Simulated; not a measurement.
# MgN2Be2, r2SCAN: a self-consistent calculation at fixed positions

Program: an electronic-structure code (development build), plane waves with its own PAW datasets. The cell matches entry 1535035 of the Crystallography Open Database, at 0.973 times its volume per atom.

## Input

Lengths are in Å, energies in eV and positions fractional. Keys for the starting density, mixing and convergence are left out.

```yaml
crystal:
  lattice:
    - [1.464004, 2.535725, 0.0]
    - [-1.464004, 2.535725, 0.0]
    - [0.0, 0.0, 5.041013]
  atoms:
    - { symbol: Mg, position: [0.0, 0.0, 0.0] }
    - { symbol: "N", position: [0.33333, 0.33334, 0.2759] }
    - { symbol: "N", position: [0.66667, 0.66666, 0.7241] }
    - { symbol: Be, position: [0.33333, 0.33334, 0.622] }
    - { symbol: Be, position: [0.66667, 0.66666, 0.378] }
kpoints:
  mp_grid: { grid: [7, 7, 4], shift: [0.0, 0.0, 0.0] }
magnetization:
  spin_polarized: false
scf:
  occupations: { method: tetrahedron }
  lower_state_search: "off"
hamiltonian:
  pseudopotentials: { kind: paw }
  xc: r2scan
basis:
  ecutwfc: 500
```

## Result

- Free energy: -2888.7474 eV per cell, -577.7495 eV per atom (its zero depends on the PAW datasets)
- Valence electrons: 24
- k-points at the start of the run: 28
- Spin: not polarised

Electrons near each atom are the smooth valence density's integral over a sphere (radii in Å: Mg 1.40, N 1.02, Be 1.31). The spheres may overlap, only waves up to 11 Å⁻¹ are summed, and the values aren't ionic charges.

| Atom | Electrons |
|---|---|
| Mg 1 | 9.72 |
| N 2 | 5.21 |
| N 3 | 5.21 |
| Be 4 | 3.74 |
| Be 5 | 3.74 |

Long-wave Fourier components of the smooth valence density, as the integral over the cell of the density times exp(-iG·r), in electrons:

| h k l | d, Å | Re | Im |
|---|---|---|---|
| 0 0 1 | 5.041 | 5.27 | 0.00 |
| 0 1 0 | 2.536 | 3.18 | 0.00 |
| 1 1 0 | 2.536 | 3.18 | 0.00 |
| 1 0 0 | 2.536 | 3.18 | 0.00 |
| 0 0 2 | 2.521 | 0.82 | 0.00 |
| 0 1 1 | 2.265 | 2.58 | 0.00 |
| 0 1 -1 | 2.265 | 11.0 | 0.00 |
| 1 1 1 | 2.265 | 11.0 | 0.00 |
| 1 1 -1 | 2.265 | 2.58 | 0.00 |
| 1 0 1 | 2.265 | 2.58 | 0.00 |
| 1 0 -1 | 2.265 | 11.0 | 0.00 |
| 0 1 2 | 1.788 | 7.79 | 0.00 |
| 0 1 -2 | 1.788 | 6.02 | 0.00 |
| 1 0 2 | 1.788 | 7.79 | 0.00 |

This state isn't known to be the ground state.
